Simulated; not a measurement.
# IrZr, r2SCAN: a self-consistent calculation at fixed positions

Program: an electronic-structure code (development build), plane waves with its own PAW datasets. The cell is a known structure type with other elements put in, then strained and with its atoms displaced. It was generated, and needn't be a real material.

## Input

Lengths are in Å, energies in eV and positions fractional. Keys for the starting density, mixing and convergence are left out.

```yaml
crystal:
  lattice:
    - [3.22765, 0.010922, 0.010055]
    - [0.010922, 3.277432, 0.023526]
    - [0.010055, 0.023526, 3.226425]
  atoms:
    - { symbol: Ir, position: [0.472599, 0.487582, 0.475962] }
    - { symbol: Zr, position: [0.067976, 0.931027, 0.022253] }
kpoints:
  mp_grid: { grid: [6, 6, 6], shift: [0.5, 0.0, 0.0] }
magnetization:
  spin_polarized: false
scf:
  occupations: { method: fermi_dirac }
  lower_state_search: "off"
hamiltonian:
  pseudopotentials: { kind: paw }
  xc: r2scan
basis:
  ecutwfc: 500
```

## Result

- Free energy: -16144.9316 eV per cell, -8072.4658 eV per atom (its zero depends on the PAW datasets)
- Energy extrapolated to zero smearing: -16144.9040 eV per cell
- Valence electrons: 29
- k-points at the start of the run: 108
- Spin: not polarised

Electrons near each atom are the smooth valence density's integral over a sphere (radii in Å: Ir 1.40, Zr 1.40). The spheres may overlap, only waves up to 11 Å⁻¹ are summed, and the values aren't ionic charges.

| Atom | Electrons |
|---|---|
| Ir 1 | 16.31 |
| Zr 2 | 10.39 |

Long-wave Fourier components of the smooth valence density, as the integral over the cell of the density times exp(-iG·r), in electrons:

| h k l | d, Å | Re | Im |
|---|---|---|---|
| 0 1 0 | 3.277 | -4.93 | 1.95 |
| 1 0 0 | 3.228 | -4.75 | -4.60 |
| 0 0 1 | 3.226 | -4.24 | -2.56 |
| 0 1 1 | 2.316 | 11.0 | 2.83 |
| 1 1 0 | 2.307 | 11.1 | 1.82 |
| 1 -1 0 | 2.292 | 9.73 | -2.34 |
| 1 0 1 | 2.289 | 10.1 | 0.14 |
| 0 1 -1 | 2.283 | 10.4 | 1.63 |
| 1 0 -1 | 2.275 | 10.9 | -0.98 |
| 1 1 1 | 1.890 | -1.82 | -2.32 |
| 1 -1 -1 | 1.873 | -2.82 | -1.53 |
| 1 1 -1 | 1.864 | -2.14 | -0.09 |
| 1 -1 1 | 1.863 | -3.21 | -3.46 |
| 0 2 0 | 1.639 | 4.82 | 1.98 |

This state isn't known to be the ground state.
